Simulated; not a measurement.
# Al2Cl2, r2SCAN: a self-consistent calculation at fixed positions

Program: an electronic-structure code (development build), plane waves with its own PAW datasets. The cell is a known structure type with other elements put in, at an estimated volume. It was generated, and needn't be a real material.

## Input

Lengths are in Å, energies in eV and positions fractional. Keys for the starting density, mixing and convergence are left out.

```yaml
crystal:
  lattice:
    - [4.112956, 0.0, 0.0]
    - [-2.056478, 3.561925, 0.0]
    - [0.0, 0.0, 5.853788]
  atoms:
    - { symbol: Al, position: [0.0, 0.0, 0.0] }
    - { symbol: Al, position: [0.0, 0.0, 0.5] }
    - { symbol: Cl, position: [0.33333, 0.66667, 0.25] }
    - { symbol: Cl, position: [0.66666, 0.33333, 0.75] }
kpoints:
  mp_grid: { grid: [5, 5, 3], shift: [0.0, 0.0, 0.0] }
magnetization:
  spin_polarized: false
scf:
  occupations: { method: methfessel_paxton, width: 0.2311 }
  lower_state_search: "off"
hamiltonian:
  pseudopotentials: { kind: paw }
  xc: r2scan
basis:
  ecutwfc: 500
```

## Result

- Free energy: -3248.4671 eV per cell, -812.1168 eV per atom (its zero depends on the PAW datasets)
- Energy extrapolated to zero smearing: -3248.4664 eV per cell
- Valence electrons: 20
- k-points at the start of the run: 10
- Spin: not polarised

Electrons near each atom are the smooth valence density's integral over a sphere (radii in Å: Al 1.40, Cl 1.28). The spheres may overlap, only waves up to 11 Å⁻¹ are summed, and the values aren't ionic charges.

| Atom | Electrons |
|---|---|
| Al 1 | 1.77 |
| Al 2 | 1.77 |
| Cl 3 | 6.24 |
| Cl 4 | 6.24 |

Long-wave Fourier components of the smooth valence density, as its integral over the cell times exp(-iG·r), in electrons:

| h k l | d, Å | Re | Im |
|---|---|---|---|
| 0 1 0 | 3.562 | -2.51 | 0.00 |
| 1 0 0 | 3.562 | -2.51 | 0.00 |
| 1 -1 0 | 3.562 | -2.51 | 0.00 |
| 0 1 1 | 3.043 | 6.19 | 0.00 |
| 0 1 -1 | 3.043 | -6.19 | 0.00 |
| 1 0 1 | 3.043 | -6.19 | 0.00 |
| 1 0 -1 | 3.043 | 6.19 | 0.00 |
| 1 -1 1 | 3.043 | 6.19 | 0.00 |
| 1 -1 -1 | 3.043 | -6.19 | 0.00 |
| 0 0 2 | 2.927 | -6.18 | 0.00 |
| 0 1 2 | 2.261 | 1.95 | 0.00 |
| 0 1 -2 | 2.261 | 1.95 | 0.00 |
| 1 0 2 | 2.261 | 1.95 | 0.00 |
| 1 0 -2 | 2.261 | 1.95 | 0.00 |

This state isn't known to be the ground state.
